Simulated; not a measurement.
# Tb3Mn3SiGa2, r2SCAN: a self-consistent calculation at fixed positions

Program: an electronic-structure code (development build), plane waves with its own PAW datasets. The cell is a slab in vacuum. It was generated, and needn't be a real material.

## Input

Lengths are in Å, energies in eV and positions fractional. Keys for the starting density, mixing and convergence are left out.

```yaml
crystal:
  lattice:
    - [4.218571, 0.0, 0.0]
    - [-0.026282, -6.800539, 0.0]
    - [0.0, 0.0, 17.199941]
  atoms:
    - { symbol: Tb, position: [0.502945, 0.686927, 0.224312] }
    - { symbol: Tb, position: [0.448811, 0.19645, 0.193316] }
    - { symbol: Tb, position: [0.512879, 0.491414, 0.037315] }
    - { symbol: Mn, position: [0.976183, 0.806715, 0.130898] }
    - { symbol: Mn, position: [0.932414, 0.328389, 0.302584] }
    - { symbol: Mn, position: [0.011949, 0.167503, 0.044761] }
    - { symbol: Si, position: [0.496087, 0.947951, 0.035971] }
    - { symbol: Ga, position: [0.026419, 0.445749, 0.177496] }
    - { symbol: Ga, position: [0.948874, 0.952597, 0.289338] }
kpoints:
  mp_grid: { grid: [4, 3, 1], shift: [0.5, 0.5, 0.0] }
magnetization:
  spin_polarized: false
scf:
  occupations: { method: gaussian, width: 0.0513 }
hamiltonian:
  pseudopotentials: { kind: paw }
  xc: r2scan
basis:
  ecutwfc: 500
```

## Result

- Free energy: -49775.5975 eV per cell, -5530.6219 eV per atom (its zero depends on the PAW datasets)
- Energy extrapolated to zero smearing: -49775.5864 eV per cell
- Valence electrons: 132
- k-points at the start of the run: 6
- Spin: not polarised

Electrons near each atom are the smooth valence density's integral over a sphere (radii in Å: Tb 1.40, Mn 1.40, Si 1.40, Ga 1.40). The spheres may overlap, only waves up to 11 Å⁻¹ are summed, and the values aren't ionic charges.

| Atom | Electrons |
|---|---|
| Tb 1 | 16.96 |
| Tb 2 | 16.93 |
| Tb 3 | 16.74 |
| Mn 4 | 14.30 |
| Mn 5 | 14.25 |
| Mn 6 | 14.19 |
| Si 7 | 3.06 |
| Ga 8 | 12.54 |
| Ga 9 | 11.93 |

Long-wave Fourier components of the smooth valence density, as its integral over the cell times exp(-iG·r), in electrons:

| h k l | d, Å | Re | Im |
|---|---|---|---|
| 0 0 1 | 17.200 | 53.4 | -94.0 |
| 0 0 2 | 8.600 | -30.0 | -43.7 |
| 0 1 0 | 6.801 | -9.26 | -12.0 |
| 0 1 1 | 6.324 | -13.2 | -0.08 |
| 0 1 -1 | 6.324 | -3.03 | -8.59 |
| 0 0 3 | 5.733 | -1.32 | 9.62 |
| 0 1 2 | 5.334 | 0.98 | 2.11 |
| 0 1 -2 | 5.334 | -6.16 | -11.0 |
| 0 1 3 | 4.383 | 0.23 | -13.6 |
| 0 1 -3 | 4.383 | 3.43 | -14.5 |
| 0 0 4 | 4.300 | 22.9 | -10.2 |
| 1 0 0 | 4.218 | 12.0 | 4.36 |
| 1 0 1 | 4.097 | -0.23 | -14.8 |
| 1 0 -1 | 4.097 | -7.79 | 8.25 |

This state isn't known to be the ground state.
